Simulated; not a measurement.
# Pb3La, a composed functional: a self-consistent calculation at fixed positions

Program: an electronic-structure code (development build), plane waves with its own PAW datasets. The cell is a known structure type with other elements put in, at an estimated volume, with no exact symmetry. It was generated, and needn't be a real material.

## Input

Lengths are in Å, energies in eV and positions fractional. Keys for the starting density, mixing and convergence are left out.

```yaml
crystal:
  lattice:
    - [4.8861583, 0.0007388, -0.00299537]
    - [0.0007388, 4.88118743, 0.001845]
    - [-0.00299537, 0.001845, 4.88624161]
  atoms:
    - { symbol: Pb, position: [0.983426, 0.568377, 0.563558] }
    - { symbol: Pb, position: [0.55062, 0.961803, 0.483985] }
    - { symbol: Pb, position: [0.408522, 0.509751, 0.036805] }
    - { symbol: La, position: [0.951774, 0.054465, 0.972415] }
kpoints:
  mp_grid: { grid: [4, 4, 4], shift: [0.0, 0.0, 0.0] }
magnetization:
  spin_polarized: false
scf:
  occupations: { method: cold, width: 0.2024 }
  lower_state_search: "off"
hamiltonian:
  pseudopotentials: { kind: paw }
  xc: { exchange: b88, correlation: vwn5 }
basis:
  ecutwfc: 420
```

## Result

- Free energy: -42484.1817 eV per cell, -10621.0454 eV per atom (its zero depends on the PAW datasets)
- Energy extrapolated to zero smearing: -42484.1806 eV per cell
- Valence electrons: 53
- k-points at the start of the run: 36
- Spin: not polarised

Electrons near each atom are the smooth valence density's integral over a sphere (radii in Å: Pb 1.40, La 1.40). The spheres may overlap, only waves up to 11 Å⁻¹ are summed, and the values aren't ionic charges.

| Atom | Electrons |
|---|---|
| Pb 1 | 12.22 |
| Pb 2 | 12.19 |
| Pb 3 | 12.15 |
| La 4 | 8.34 |

Long-wave Fourier components of the smooth valence density, as its integral over the cell times exp(-iG·r), in electrons:

| h k l | d, Å | Re | Im |
|---|---|---|---|
| 0 0 1 | 4.886 | -3.08 | 1.90 |
| 1 0 0 | 4.886 | -1.69 | 0.79 |
| 0 1 0 | 4.881 | -3.32 | 5.28 |
| 1 0 -1 | 3.457 | -0.74 | -13.2 |
| 0 1 1 | 3.455 | -5.66 | -7.51 |
| 1 1 0 | 3.454 | -4.34 | 7.47 |
| 1 0 1 | 3.453 | -3.56 | 0.08 |
| 1 -1 0 | 3.453 | -3.86 | 8.28 |
| 0 1 -1 | 3.452 | -4.08 | -5.36 |
| 1 -1 -1 | 2.822 | 17.5 | 8.31 |
| 1 1 -1 | 2.821 | 22.6 | 3.27 |
| 1 1 1 | 2.820 | 22.5 | -2.05 |
| 1 -1 1 | 2.818 | 22.1 | 3.23 |
| 0 0 2 | 2.443 | 17.5 | -4.75 |

This state isn't known to be the ground state.
